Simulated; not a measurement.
# Pb3Yb, a composed functional: a self-consistent calculation at fixed positions

Program: an electronic-structure code (development build), plane waves with its own PAW datasets. The cell is a known structure type with other elements put in, then strained and with its atoms displaced. It was generated, and needn't be a real material.

## Input

Lengths are in Å, energies in eV and positions fractional. Keys for the starting density, mixing and convergence are left out.

```yaml
crystal:
  lattice:
    - [4.997043, -0.004293, 0.023549]
    - [-0.004293, 4.957843, -0.029016]
    - [0.023549, -0.029016, 4.98915]
  atoms:
    - { symbol: Pb, position: [0.060013, 0.521824, 0.475933] }
    - { symbol: Pb, position: [0.526567, 0.998253, 0.497296] }
    - { symbol: Pb, position: [0.450548, 0.478187, 0.99546] }
    - { symbol: Yb, position: [0.049459, 0.042438, 0.974924], spin: 1.0 }
kpoints:
  mp_grid: { grid: [2, 2, 2], shift: [0, 0, 0] }
magnetization:
  spin_polarized: true
scf:
  occupations: { method: fermi_dirac, width: 0.1294 }
hamiltonian:
  pseudopotentials: { kind: paw }
  xc:
    exchange: hjs_pbesol
    correlation: pbesol
    exx: { coeff: 0.213, omega: 0.245 }
basis:
  ecutwfc: 420
```

## Result

The hybrid ran on the mesh above. Its free energy and density were then corrected to a 4×4×4 mesh, by adding the change that a PBEsol run showed between the two meshes.

- Free energy: -49075.7963 eV per cell, -12268.9491 eV per atom (its zero depends on the PAW datasets)
- Valence electrons: 66
- k-points at the start of the run: 8
- Spin: collinear, with every site's spin moment under 0.01 μB

Electrons near each atom are the smooth valence density's integral over a sphere (radii in Å: Pb 1.40, Yb 1.40). The spheres may overlap, only waves up to 11 Å⁻¹ are summed, and the values aren't ionic charges.

| Atom | Electrons |
|---|---|
| Pb 1 | 12.03 |
| Pb 2 | 11.99 |
| Pb 3 | 12.07 |
| Yb 4 | 22.07 |

Long-wave Fourier components of the smooth valence density, as its integral over the cell times exp(-iG·r), in electrons:

| h k l | d, Å | Re | Im |
|---|---|---|---|
| 1 0 0 | 4.997 | 8.44 | -11.8 |
| 0 0 1 | 4.989 | 9.41 | 1.69 |
| 0 1 0 | 4.958 | 8.99 | -5.25 |
| 1 0 1 | 3.547 | 9.60 | -5.04 |
| 0 1 -1 | 3.537 | 7.30 | -10.8 |
| 1 -1 0 | 3.522 | 9.47 | 4.30 |
| 1 1 0 | 3.517 | 6.62 | -0.44 |
| 1 0 -1 | 3.514 | 8.60 | -7.73 |
| 0 1 1 | 3.496 | 9.19 | -3.51 |
| 1 -1 1 | 2.898 | 37.4 | 1.49 |
| 1 1 -1 | 2.876 | 31.0 | -13.5 |
| 1 1 1 | 2.872 | 34.6 | -6.82 |
| 1 -1 -1 | 2.857 | 36.2 | -6.25 |
| 2 0 0 | 2.498 | 26.8 | -11.2 |

This state isn't known to be the ground state.
